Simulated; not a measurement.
# Sc2Te6, r2SCAN: a self-consistent calculation at fixed positions

Program: an electronic-structure code (development build), plane waves with its own PAW datasets. The cell is a known structure type with other elements put in, at an estimated volume. It was generated, and needn't be a real material.

## Input

Lengths are in Å, energies in eV and positions fractional. Keys for the starting density, mixing and convergence are left out.

```yaml
crystal:
  lattice:
    - [3.547434, 6.144329, 0.0]
    - [-3.547434, 6.144329, 0.0]
    - [0.0, -4.096219, 6.267987]
  atoms:
    - { symbol: Sc, position: [0.0, 0.0, 0.0] }
    - { symbol: Sc, position: [0.5, 0.5, 0.5] }
    - { symbol: Te, position: [0.85125, 0.25, 0.75] }
    - { symbol: Te, position: [0.64875, 0.85125, 0.75] }
    - { symbol: Te, position: [0.25, 0.64875, 0.75] }
    - { symbol: Te, position: [0.14875, 0.75, 0.25] }
    - { symbol: Te, position: [0.35125, 0.14875, 0.25] }
    - { symbol: Te, position: [0.75, 0.35125, 0.25] }
kpoints:
  mp_grid: { grid: [3, 3, 3], shift: [0.0, 0.0, 0.0] }
magnetization:
  spin_polarized: false
scf:
  occupations: { method: fermi_dirac }
  lower_state_search: "off"
hamiltonian:
  pseudopotentials: { kind: paw }
  xc: r2scan
basis:
  ecutwfc: 500
```

## Result

- Free energy: -46252.3194 eV per cell, -5781.5399 eV per atom (its zero depends on the PAW datasets)
- Energy extrapolated to zero smearing: -46252.1921 eV per cell
- Valence electrons: 118
- k-points at the start of the run: 6
- Spin: not polarised

Electrons near each atom are the smooth valence density's integral over a sphere (radii in Å: Sc 1.40, Te 1.40). The spheres may overlap, only waves up to 11 Å⁻¹ are summed, and the values aren't ionic charges.

| Atom | Electrons |
|---|---|
| Sc 1 | 9.92 |
| Sc 2 | 9.92 |
| Te 3 | 14.10 |
| Te 4 | 14.10 |
| Te 5 | 14.10 |
| Te 6 | 14.10 |
| Te 7 | 14.10 |
| Te 8 | 14.10 |

Long-wave Fourier components of the smooth valence density, as its integral over the cell times exp(-iG·r), in electrons:

| h k l | d, Å | Re | Im |
|---|---|---|---|
| 1 1 0 | 5.143 | 33.3 | 0.00 |
| 0 1 -1 | 5.143 | 33.3 | 0.00 |
| 1 0 -1 | 5.143 | 33.3 | 0.00 |
| 0 1 1 | 3.734 | 1.43 | 0.00 |
| 1 1 -2 | 3.734 | 1.43 | 0.00 |
| 1 0 1 | 3.734 | 1.43 | 0.00 |
| 1 2 -1 | 3.547 | -13.7 | 0.00 |
| 2 1 -1 | 3.547 | -13.7 | 0.00 |
| 1 -1 0 | 3.547 | -13.7 | 0.00 |
| 0 0 2 | 3.134 | -45.3 | 0.00 |
| 1 2 0 | 3.087 | -41.1 | 0.00 |
| 1 2 -2 | 3.087 | 41.1 | 0.00 |
| 1 -1 1 | 3.087 | -41.1 | 0.00 |
| 1 -1 -1 | 3.087 | 41.1 | 0.00 |

This state isn't known to be the ground state.
